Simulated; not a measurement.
# Cs4Hf2Se6, a composed functional: a self-consistent calculation at fixed positions

Program: an electronic-structure code (development build), plane waves with its own PAW datasets. The cell is a known structure type with other elements put in, at an estimated volume. It was generated, and needn't be a real material.

## Input

Lengths are in Å, energies in eV and positions fractional. Keys for the starting density, mixing and convergence are left out.

```yaml
crystal:
  lattice:
    - [8.757017, 0.0, 0.0]
    - [0.0, 4.168024, 0.0]
    - [-1.47613, 0.0, 11.311494]
  atoms:
    - { symbol: Cs, position: [0.06445, 0.25, 0.65805] }
    - { symbol: Cs, position: [0.93555, 0.75, 0.34195] }
    - { symbol: Cs, position: [0.74973, 0.25, 0.00293] }
    - { symbol: Cs, position: [0.25027, 0.75, 0.99707] }
    - { symbol: Hf, position: [0.4096, 0.25, 0.33423] }
    - { symbol: Hf, position: [0.5904, 0.75, 0.66577] }
    - { symbol: Se, position: [0.13036, 0.25, 0.19044] }
    - { symbol: Se, position: [0.86964, 0.75, 0.80956] }
    - { symbol: Se, position: [0.45271, 0.25, 0.78917] }
    - { symbol: Se, position: [0.54729, 0.75, 0.21083] }
    - { symbol: Se, position: [0.69076, 0.25, 0.51355] }
    - { symbol: Se, position: [0.30924, 0.75, 0.48645] }
kpoints:
  mp_grid: { grid: [2, 4, 2], shift: [0.0, 0.0, 0.5] }
magnetization:
  spin_polarized: false
scf:
  occupations: { method: fermi_dirac }
  lower_state_search: "off"
hamiltonian:
  pseudopotentials: { kind: paw }
  xc: { exchange: r2scan, correlation: pbesol }
basis:
  ecutwfc: 500
```

## Result

- Free energy: -87196.1487 eV per cell, -7266.3457 eV per atom (its zero depends on the PAW datasets)
- Energy extrapolated to zero smearing: -87196.1484 eV per cell
- Valence electrons: 184
- k-points at the start of the run: 6
- Spin: not polarised

Electrons near each atom are the smooth valence density's integral over a sphere (radii in Å: Cs 1.40, Hf 1.40, Se 1.40). The spheres may overlap, only waves up to 11 Å⁻¹ are summed, and the values aren't ionic charges.

| Atom | Electrons |
|---|---|
| Cs 1 | 6.71 |
| Cs 2 | 6.71 |
| Cs 3 | 6.73 |
| Cs 4 | 6.73 |
| Hf 5 | 23.45 |
| Hf 6 | 23.45 |
| Se 7 | 15.11 |
| Se 8 | 15.11 |
| Se 9 | 15.07 |
| Se 10 | 15.07 |
| Se 11 | 15.07 |
| Se 12 | 15.07 |

Long-wave Fourier components of the smooth valence density, as its integral over the cell times exp(-iG·r), in electrons:

| h k l | d, Å | Re | Im |
|---|---|---|---|
| 0 0 1 | 11.312 | -29.8 | 0.00 |
| 1 0 0 | 8.683 | -46.4 | 0.00 |
| 1 0 -1 | 7.364 | 55.8 | 0.00 |
| 1 0 1 | 6.494 | -6.93 | 0.00 |
| 0 0 2 | 5.656 | -32.8 | 0.00 |
| 1 0 -2 | 5.047 | 2.25 | 0.00 |
| 1 0 2 | 4.481 | 23.5 | 0.00 |
| 2 0 0 | 4.342 | 14.8 | 0.00 |
| 2 0 -1 | 4.241 | 0.69 | 0.00 |
| 0 1 1 | 3.911 | -23.6 | 0.00 |
| 0 1 -1 | 3.911 | 23.6 | 0.00 |
| 2 0 1 | 3.889 | 2.56 | 0.00 |
| 0 0 3 | 3.771 | -7.19 | 0.00 |
| 1 1 0 | 3.758 | -18.0 | 0.00 |

This state isn't known to be the ground state.
